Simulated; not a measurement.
# Bi4Co4O12, PBE +U: a self-consistent calculation at fixed positions

Program: an electronic-structure code (development build), plane waves with its own PAW datasets. The cell is a known structure type with other elements put in, at an estimated volume. It was generated, and needn't be a real material.

## Input

Lengths are in Å, energies in eV and positions fractional. Keys for the starting density, mixing and convergence are left out.

```yaml
crystal:
  lattice:
    - [5.51738157, 0.0, 0.0]
    - [-2.75869079, 4.77819605, 0.0]
    - [0.0, -6.37092147, 9.15780477]
  atoms:
    - { symbol: Bi, position: [0.0, 0.0, 0.0] }
    - { symbol: Bi, position: [0.0, 0.0, 0.5] }
    - { symbol: Bi, position: [0.5, 0.0, 0.25] }
    - { symbol: Bi, position: [0.5, 0.0, 0.75] }
    - { symbol: Co, position: [0.22155, 0.4431, 0.332325] }
    - { symbol: Co, position: [0.22155, 0.4431, 0.832325] }
    - { symbol: Co, position: [0.72155, 0.4431, 0.082325] }
    - { symbol: Co, position: [0.72155, 0.4431, 0.582325] }
    - { symbol: O, position: [0.40199, 0.92428, 0.430085] }
    - { symbol: O, position: [0.40199, 0.92428, 0.930085] }
    - { symbol: O, position: [0.93589, 0.33788, 0.430085] }
    - { symbol: O, position: [0.93589, 0.33788, 0.930085] }
    - { symbol: O, position: [0.52229, 0.45818, 0.430085] }
    - { symbol: O, position: [0.52229, 0.45818, 0.930085] }
    - { symbol: O, position: [0.43589, 0.45818, 0.180085] }
    - { symbol: O, position: [0.43589, 0.45818, 0.680085] }
    - { symbol: O, position: [0.02229, 0.92428, 0.180085] }
    - { symbol: O, position: [0.02229, 0.92428, 0.680085] }
    - { symbol: O, position: [0.90199, 0.33788, 0.180085] }
    - { symbol: O, position: [0.90199, 0.33788, 0.680085] }
kpoints:
  mp_grid: { grid: [4, 5, 2], shift: [0.0, 0.5, 0.0] }
magnetization:
  spin_polarized: true
scf:
  occupations: { method: fermi_dirac, width: 0.0713 }
hamiltonian:
  pseudopotentials: { kind: paw }
  xc: pbe
  hubbard:
    projectors: all-electron-ortho-atomic
    sites: [{ species: Co, l: d, u_eff: 5.59 }]
basis:
  ecutwfc: 420
```

## Result

- Free energy: -76880.4769 eV per cell, -3844.0238 eV per atom (its zero depends on the PAW datasets)
- Energy extrapolated to zero smearing: -76880.4209 eV per cell
- Valence electrons: 200
- k-points at the start of the run: 22
- Spin: collinear
- Total spin moment of the cell: about 8.1 μB

Electrons near each atom are the smooth valence density's integral over a sphere (radii in Å: Bi 1.40, Co 1.39, O 0.95). The spheres may overlap, only waves up to 11 Å⁻¹ are summed, and the values aren't ionic charges. The spin moments are the program's own, from other spheres that don't overlap.

| Atom | Electrons | Spin moment, μB |
|---|---|---|
| Bi 1 | 12.67 | 0.00 |
| Bi 2 | 12.67 | 0.00 |
| Bi 3 | 12.67 | 0.00 |
| Bi 4 | 12.67 | 0.00 |
| Co 5 | 17.06 | 2.19 |
| Co 6 | 17.06 | 2.19 |
| Co 7 | 17.06 | 2.19 |
| Co 8 | 17.06 | 2.19 |
| O 9 | 5.66 | -0.13 |
| O 10 | 5.66 | -0.13 |
| O 11 | 5.66 | -0.13 |
| O 12 | 5.66 | -0.13 |
| O 13 | 5.66 | -0.13 |
| O 14 | 5.66 | -0.13 |
| O 15 | 5.66 | -0.13 |
| O 16 | 5.66 | -0.13 |
| O 17 | 5.66 | -0.13 |
| O 18 | 5.66 | -0.13 |
| O 19 | 5.66 | -0.13 |
| O 20 | 5.66 | -0.13 |

Long-wave Fourier components of the smooth valence density, as the integral over the cell of the density times exp(-iG·r), in electrons:

| h k l | d, Å | Re | Im |
|---|---|---|---|
| 0 1 0 | 3.922 | -24.7 | -32.6 |
| 1 0 -2 | 3.922 | -24.7 | 32.6 |
| 1 -1 2 | 3.922 | -24.7 | -32.6 |
| 0 1 -4 | 2.789 | 56.0 | -19.5 |
| 1 0 2 | 2.789 | 56.0 | 19.5 |
| 1 -1 -2 | 2.789 | 56.0 | -19.5 |
| 1 1 -2 | 2.759 | 57.2 | 0.00 |
| 1 -2 2 | 2.759 | 57.2 | 0.00 |
| 2 -1 0 | 2.759 | 57.2 | 0.00 |
| 1 1 0 | 2.363 | 16.1 | -13.3 |
| 1 1 -4 | 2.363 | -16.1 | -13.3 |
| 1 -2 0 | 2.363 | -16.1 | -13.3 |
| 1 -2 4 | 2.363 | 16.1 | -13.3 |
| 2 -1 2 | 2.363 | -16.1 | 13.3 |

This state isn't known to be the ground state.
